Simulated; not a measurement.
# BaTiSi2O6, a composed functional: a self-consistent calculation at fixed positions

Program: an electronic-structure code (development build), plane waves with its own PAW datasets. The cell is a known structure type with other elements put in, at an estimated volume. It was generated, and needn't be a real material.

## Input

Lengths are in Å, energies in eV and positions fractional. Keys for the starting density, mixing and convergence are left out.

```yaml
crystal:
  lattice:
    - [2.63299789, 4.56048629, 0.0]
    - [-2.63299789, 4.56048629, 0.0]
    - [-2.63299789, 1.52015877, 5.72852901]
  atoms:
    - { symbol: Ba, position: [0.0, 0.0, 0.0] }
    - { symbol: Ti, position: [0.5, 0.0, 0.5] }
    - { symbol: Si, position: [0.7658, 0.4684, 0.2974] }
    - { symbol: Si, position: [0.2342, 0.5316, 0.7026] }
    - { symbol: O, position: [0.0767, 0.2869, 0.2905] }
    - { symbol: O, position: [0.6364, 0.7862, 0.2905] }
    - { symbol: O, position: [0.5774, 0.3459, 0.2905] }
    - { symbol: O, position: [0.9233, 0.7131, 0.7095] }
    - { symbol: O, position: [0.3636, 0.2138, 0.7095] }
    - { symbol: O, position: [0.4226, 0.6541, 0.7095] }
kpoints:
  mp_grid: { grid: [4, 5, 3], shift: [0.5, 0.5, 0.0] }
magnetization:
  spin_polarized: false
scf:
  occupations: { method: fermi_dirac }
  lower_state_search: "off"
hamiltonian:
  pseudopotentials: { kind: paw }
  xc: { exchange: pbe, correlation: none }
basis:
  ecutwfc: 420
```

## Result

- Free energy: -12945.3726 eV per cell, -1294.5373 eV per atom (its zero depends on the PAW datasets)
- Energy extrapolated to zero smearing: -12945.2263 eV per cell
- Valence electrons: 66
- k-points at the start of the run: 30
- Spin: not polarised

Electrons near each atom are the smooth valence density's integral over a sphere (radii in Å: Ba 1.40, Ti 1.40, Si 1.40, O 0.95). The spheres may overlap, only waves up to 11 Å⁻¹ are summed, and the values aren't ionic charges.

| Atom | Electrons |
|---|---|
| Ba 1 | 7.32 |
| Ti 2 | 11.55 |
| Si 3 | 9.23 |
| Si 4 | 9.23 |
| O 5 | 6.00 |
| O 6 | 6.00 |
| O 7 | 6.00 |
| O 8 | 6.00 |
| O 9 | 6.00 |
| O 10 | 6.00 |

Long-wave Fourier components of the smooth valence density, as its integral over the cell times exp(-iG·r), in electrons:

| h k l | d, Å | Re | Im |
|---|---|---|---|
| 0 0 1 | 5.729 | -13.1 | 0.00 |
| 0 1 1 | 4.408 | -10.0 | 0.00 |
| 1 0 0 | 4.408 | -10.0 | 0.00 |
| 1 1 0 | 4.408 | -10.0 | 0.00 |
| 0 1 0 | 4.028 | 4.48 | 0.00 |
| 1 0 -1 | 4.028 | 4.48 | 0.00 |
| 1 1 1 | 4.028 | 4.48 | 0.00 |
| 0 1 2 | 3.127 | 21.6 | 0.00 |
| 1 0 1 | 3.127 | 21.6 | 0.00 |
| 1 1 -1 | 3.127 | 21.6 | 0.00 |
| 0 0 2 | 2.864 | -14.7 | 0.00 |
| 0 1 -1 | 2.745 | 4.97 | 0.00 |
| 1 1 2 | 2.745 | 4.97 | 0.00 |
| 1 0 -2 | 2.745 | 4.97 | 0.00 |

This state isn't known to be the ground state.
